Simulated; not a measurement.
# F6V2, PBE +U: a self-consistent calculation at fixed positions

Program: an electronic-structure code (development build), plane waves with its own PAW datasets. The cell is a known structure type with other elements put in, then strained and with its atoms displaced. It was generated, and needn't be a real material.

## Input

Lengths are in Å, energies in eV and positions fractional. Keys for the starting density, mixing and convergence are left out.

```yaml
crystal:
  lattice:
    - [2.391149, -4.677831, -0.001526]
    - [2.385324, -1.717057, -4.246112]
    - [5.750024, 0.046323, 0.039222]
  atoms:
    - { symbol: F, position: [0.428738, 0.714508, 0.710001] }
    - { symbol: F, position: [0.131061, 0.355221, 0.742978] }
    - { symbol: F, position: [0.74264, 0.123631, 0.730413] }
    - { symbol: F, position: [0.602819, 0.225456, 0.266887] }
    - { symbol: F, position: [0.867176, 0.61151, 0.238799] }
    - { symbol: F, position: [0.222443, 0.890531, 0.267143] }
    - { symbol: V, position: [0.024884, 0.983761, 0.034681] }
    - { symbol: V, position: [0.509291, 0.48666, 0.537288] }
kpoints:
  mp_grid: { grid: [4, 4, 4], shift: [0.0, 0.0, 0.0] }
magnetization:
  spin_polarized: true
scf:
  occupations: { method: fermi_dirac }
hamiltonian:
  pseudopotentials: { kind: paw }
  xc: pbe
  hubbard:
    projectors: all-electron-ortho-atomic
    sites: [{ species: V, l: d, u_eff: 3.57 }]
    double_counting: amf
basis:
  ecutwfc: 420
```

## Result

- Free energy: -10682.2837 eV per cell, -1335.2855 eV per atom (its zero depends on the PAW datasets)
- Energy extrapolated to zero smearing: -10682.2835 eV per cell
- Valence electrons: 68
- k-points at the start of the run: 36
- Spin: collinear, with every site's spin moment under 0.01 μB

Electrons near each atom are the smooth valence density's integral over a sphere (radii in Å: F 0.96, V 1.40). The spheres may overlap, only waves up to 11 Å⁻¹ are summed, and the values aren't ionic charges.

| Atom | Electrons |
|---|---|
| F 1 | 6.81 |
| F 2 | 6.69 |
| F 3 | 6.73 |
| F 4 | 6.67 |
| F 5 | 6.68 |
| F 6 | 6.72 |
| V 7 | 12.13 |
| V 8 | 13.27 |

Long-wave Fourier components of the smooth valence density, as its integral over the cell times exp(-iG·r), in electrons:

| h k l | d, Å | Re | Im |
|---|---|---|---|
| 0 0 1 | 4.914 | -3.63 | -0.06 |
| 1 0 0 | 4.343 | -1.53 | 0.37 |
| 1 1 1 | 4.315 | -1.40 | 0.07 |
| 0 1 0 | 4.256 | 0.12 | -1.37 |
| 1 1 0 | 3.862 | 21.8 | -0.38 |
| 1 0 1 | 3.840 | 22.7 | -7.20 |
| 0 1 1 | 3.821 | 22.5 | -4.43 |
| 1 0 -1 | 2.874 | 14.5 | 4.02 |
| 1 1 2 | 2.849 | 10.4 | -7.39 |
| 0 1 -1 | 2.831 | 9.65 | 6.27 |
| 2 1 1 | 2.627 | -2.98 | -7.88 |
| 1 -1 0 | 2.587 | 4.18 | -2.55 |
| 1 2 1 | 2.582 | -0.39 | -6.61 |
| 1 1 -1 | 2.475 | -2.71 | -0.47 |

This state isn't known to be the ground state.
